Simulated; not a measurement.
# Y2Sb2Pt2Na4I4, a composed functional: a self-consistent calculation at fixed positions

Program: an electronic-structure code (development build), plane waves with its own PAW datasets. The cell is a stack of two films. It was generated, and needn't be a real material.

## Input

Lengths are in Å, energies in eV and positions fractional. Keys for the starting density, mixing and convergence are left out.

```yaml
crystal:
  lattice:
    - [4.475748, -0.026661, -0.026166]
    - [2.260963, -3.962672, -0.019528]
    - [-0.128588, 0.036574, 22.002246]
  atoms:
    - { symbol: "Y", position: [0.011155, 0.955473, 0.117487] }
    - { symbol: "Y", position: [0.342228, 0.335409, 0.298448] }
    - { symbol: Sb, position: [0.404264, 0.264193, 0.042415] }
    - { symbol: Sb, position: [0.636565, 0.705636, 0.216491] }
    - { symbol: Pt, position: [0.723641, 0.604092, 0.098725] }
    - { symbol: Pt, position: [0.985575, 0.027632, 0.247233] }
    - { symbol: Na, position: [0.728734, 0.571861, 0.471744] }
    - { symbol: Na, position: [0.034086, 0.857348, 0.645177] }
    - { symbol: Na, position: [0.293905, 0.171674, 0.795933] }
    - { symbol: Na, position: [0.793243, 0.48105, 0.963498] }
    - { symbol: I, position: [0.035329, 0.849852, 0.381574] }
    - { symbol: I, position: [0.321393, 0.135558, 0.54801] }
    - { symbol: I, position: [0.675906, 0.499201, 0.706565] }
    - { symbol: I, position: [0.022252, 0.834186, 0.890763] }
kpoints:
  mp_grid: { grid: [5, 5, 1], shift: [0.5, 0.0, 0.5] }
magnetization:
  spin_polarized: false
scf:
  occupations: { method: fermi_dirac }
  lower_state_search: "off"
hamiltonian:
  pseudopotentials: { kind: paw }
  xc: { exchange: { pbe: 0.36, slater: 0.64 }, correlation: vwn5 }
basis:
  ecutwfc: 420
```

## Result

- Free energy: -80841.8857 eV per cell, -5774.4204 eV per atom (its zero depends on the PAW datasets)
- Energy extrapolated to zero smearing: -80841.8388 eV per cell
- Valence electrons: 192
- k-points at the start of the run: 13
- Spin: not polarised

Electrons near each atom are the smooth valence density's integral over a sphere (radii in Å: Y 1.40, Sb 1.40, Pt 1.40, Na 1.40, I 1.40). The spheres may overlap, only waves up to 11 Å⁻¹ are summed, and the values aren't ionic charges.

| Atom | Electrons |
|---|---|
| Y 1 | 9.27 |
| Y 2 | 9.10 |
| Sb 3 | 13.29 |
| Sb 4 | 13.38 |
| Pt 5 | 17.30 |
| Pt 6 | 17.27 |
| Na 7 | 8.30 |
| Na 8 | 8.31 |
| Na 9 | 8.18 |
| Na 10 | 8.38 |
| I 11 | 15.24 |
| I 12 | 15.18 |
| I 13 | 15.20 |
| I 14 | 15.17 |

Long-wave Fourier components of the smooth valence density, as its integral over the cell times exp(-iG·r), in electrons:

| h k l | d, Å | Re | Im |
|---|---|---|---|
| 0 0 1 | 22.001 | 14.1 | -27.7 |
| 0 0 2 | 11.001 | -9.25 | -16.9 |
| 0 0 3 | 7.334 | 2.14 | 2.25 |
| 0 0 4 | 5.500 | 3.80 | -4.34 |
| 0 0 5 | 4.400 | -22.6 | -14.3 |
| 0 1 0 | 3.949 | 5.14 | 14.3 |
| 1 1 0 | 3.913 | 5.26 | -12.5 |
| 0 1 -1 | 3.889 | -21.9 | 10.7 |
| 0 1 1 | 3.885 | -0.83 | -6.97 |
| 1 0 0 | 3.874 | 17.6 | 11.3 |
| 1 1 -1 | 3.861 | -2.50 | 6.81 |
| 1 1 1 | 3.845 | 0.95 | -4.78 |
| 1 0 -1 | 3.821 | -9.27 | 21.3 |
| 1 0 1 | 3.810 | 8.56 | 7.99 |

This state isn't known to be the ground state.
